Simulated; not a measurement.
# ReO6MgSr2, a composed functional: a self-consistent calculation at fixed positions

Program: an electronic-structure code (development build), plane waves with its own PAW datasets. The cell is disordered. It was generated, and needn't be a real material.

## Input

Lengths are in Å, energies in eV and positions fractional. Keys for the starting density, mixing and convergence are left out.

```yaml
crystal:
  lattice:
    - [5.108285, -0.022079, 0.653405]
    - [-0.036611, 4.558631, -1.359724]
    - [-0.598103, 0.441594, 5.176058]
  atoms:
    - { symbol: Re, position: [0.772876, 0.449736, 0.534342] }
    - { symbol: O, position: [0.413848, 0.594284, 0.367141] }
    - { symbol: O, position: [0.545602, 0.623543, 0.082294] }
    - { symbol: O, position: [0.274796, 0.288158, 0.211141] }
    - { symbol: O, position: [0.719517, 0.783663, 0.879615] }
    - { symbol: Mg, position: [0.738437, 0.232883, 0.022386] }
    - { symbol: O, position: [0.655208, 0.025775, 0.606386] }
    - { symbol: O, position: [0.501152, 0.116802, 0.332221] }
    - { symbol: Sr, position: [0.263198, 0.28664, 0.743983] }
    - { symbol: Sr, position: [0.04603, 0.82919, 0.222953] }
kpoints:
  mp_grid: { grid: [4, 4, 4], shift: [0.5, 0.0, 0.5] }
magnetization:
  spin_polarized: false
scf:
  occupations: { method: fermi_dirac }
  lower_state_search: "off"
hamiltonian:
  pseudopotentials: { kind: paw }
  xc: { exchange: r2scan, correlation: pbe }
basis:
  ecutwfc: 500
```

## Result

- Free energy: -23310.4390 eV per cell, -2331.0439 eV per atom (its zero depends on the PAW datasets)
- Energy extrapolated to zero smearing: -23310.3539 eV per cell
- Valence electrons: 81
- k-points at the start of the run: 32
- Spin: not polarised

Electrons near each atom are the smooth valence density's integral over a sphere (radii in Å: Re 1.40, O 0.95, Mg 1.40, Sr 1.40). The spheres may overlap, only waves up to 11 Å⁻¹ are summed, and the values aren't ionic charges.

| Atom | Electrons |
|---|---|
| Re 1 | 13.63 |
| O 2 | 5.60 |
| O 3 | 5.63 |
| O 4 | 5.65 |
| O 5 | 5.67 |
| Mg 6 | 9.41 |
| O 7 | 5.59 |
| O 8 | 5.64 |
| Sr 9 | 8.26 |
| Sr 10 | 8.22 |

Long-wave Fourier components of the smooth valence density, as its integral over the cell times exp(-iG·r), in electrons:

| h k l | d, Å | Re | Im |
|---|---|---|---|
| 1 0 0 | 5.144 | -12.6 | 14.5 |
| 0 0 1 | 5.122 | -2.92 | -8.13 |
| 0 1 0 | 4.655 | -7.54 | -10.2 |
| 0 1 -1 | 3.851 | 1.43 | 2.26 |
| 1 0 1 | 3.634 | -7.26 | 2.51 |
| 1 0 -1 | 3.626 | 9.93 | -2.13 |
| 1 -1 0 | 3.534 | 3.13 | -3.57 |
| 1 1 0 | 3.374 | -0.13 | 2.50 |
| 0 1 1 | 3.145 | 6.82 | 2.32 |
| 1 -1 1 | 3.144 | 2.03 | 6.57 |
| 1 1 -1 | 3.025 | 0.97 | 12.5 |
| 1 -1 -1 | 2.720 | 10.6 | 5.32 |
| 1 1 1 | 2.648 | 6.39 | -6.79 |
| 2 0 0 | 2.572 | -13.3 | -2.97 |

This state isn't known to be the ground state.
